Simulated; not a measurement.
# B4Tm2, a composed functional: a self-consistent calculation at fixed positions

Program: an electronic-structure code (development build), plane waves with its own PAW datasets. The cell is strained, with displaced atoms. It was generated, and needn't be a real material.

## Input

Lengths are in Å, energies in eV and positions fractional. Keys for the starting density, mixing and convergence are left out.

```yaml
crystal:
  lattice:
    - [4.862612, 2.808924, 0.009755]
    - [-1.615874, 2.800269, -0.007101]
    - [0.009696, -0.003835, 3.723581]
  atoms:
    - { symbol: B, position: [0.15752, 0.473788, 0.533595] }
    - { symbol: B, position: [0.658555, 0.938186, 0.520247] }
    - { symbol: B, position: [0.317005, 0.983143, 0.456363] }
    - { symbol: B, position: [0.838264, 0.557401, 0.513215] }
    - { symbol: Tm, position: [0.984137, 0.973973, 0.038756] }
    - { symbol: Tm, position: [0.503689, 0.433484, 0.976271] }
kpoints:
  mp_grid: { grid: [3, 6, 5], shift: [0.5, 0.5, 0.5] }
magnetization:
  spin_polarized: false
scf:
  occupations: { method: gaussian, width: 0.0735 }
  lower_state_search: standard
hamiltonian:
  pseudopotentials: { kind: paw }
  xc: { exchange: r2scan, correlation: pbe }
basis:
  ecutwfc: 500
```

## Result

- Free energy: -26468.0803 eV per cell, -4411.3467 eV per atom (its zero depends on the PAW datasets)
- Energy extrapolated to zero smearing: -26468.0414 eV per cell
- Valence electrons: 58
- k-points at the start of the run: 45
- Spin: not polarised

Electrons near each atom are the smooth valence density's integral over a sphere (radii in Å: B 1.15, Tm 1.40). The spheres may overlap, only waves up to 11 Å⁻¹ are summed, and the values aren't ionic charges.

| Atom | Electrons |
|---|---|
| B 1 | 3.06 |
| B 2 | 3.16 |
| B 3 | 3.02 |
| B 4 | 3.27 |
| Tm 5 | 21.25 |
| Tm 6 | 21.19 |

Long-wave Fourier components of the smooth valence density, as its integral over the cell times exp(-iG·r), in electrons:

| h k l | d, Å | Re | Im |
|---|---|---|---|
| 1 0 0 | 5.616 | 0.22 | 2.33 |
| 0 0 1 | 3.724 | 27.2 | -1.35 |
| 0 1 0 | 3.233 | 1.19 | -2.84 |
| 1 0 1 | 3.108 | -0.66 | -4.08 |
| 1 0 -1 | 3.098 | -0.52 | 7.86 |
| 2 0 0 | 2.808 | 27.4 | 2.05 |
| 1 1 0 | 2.802 | 25.1 | 9.44 |
| 1 -1 0 | 2.801 | 27.1 | -7.38 |
| 0 1 -1 | 2.446 | -0.58 | 1.57 |
| 0 1 1 | 2.436 | 2.14 | -9.55 |
| 2 0 1 | 2.246 | 27.4 | 0.91 |
| 1 -1 1 | 2.244 | 25.0 | -7.60 |
| 1 1 -1 | 2.241 | 26.0 | 9.67 |
| 2 0 -1 | 2.238 | 25.2 | 3.14 |

This state isn't known to be the ground state.
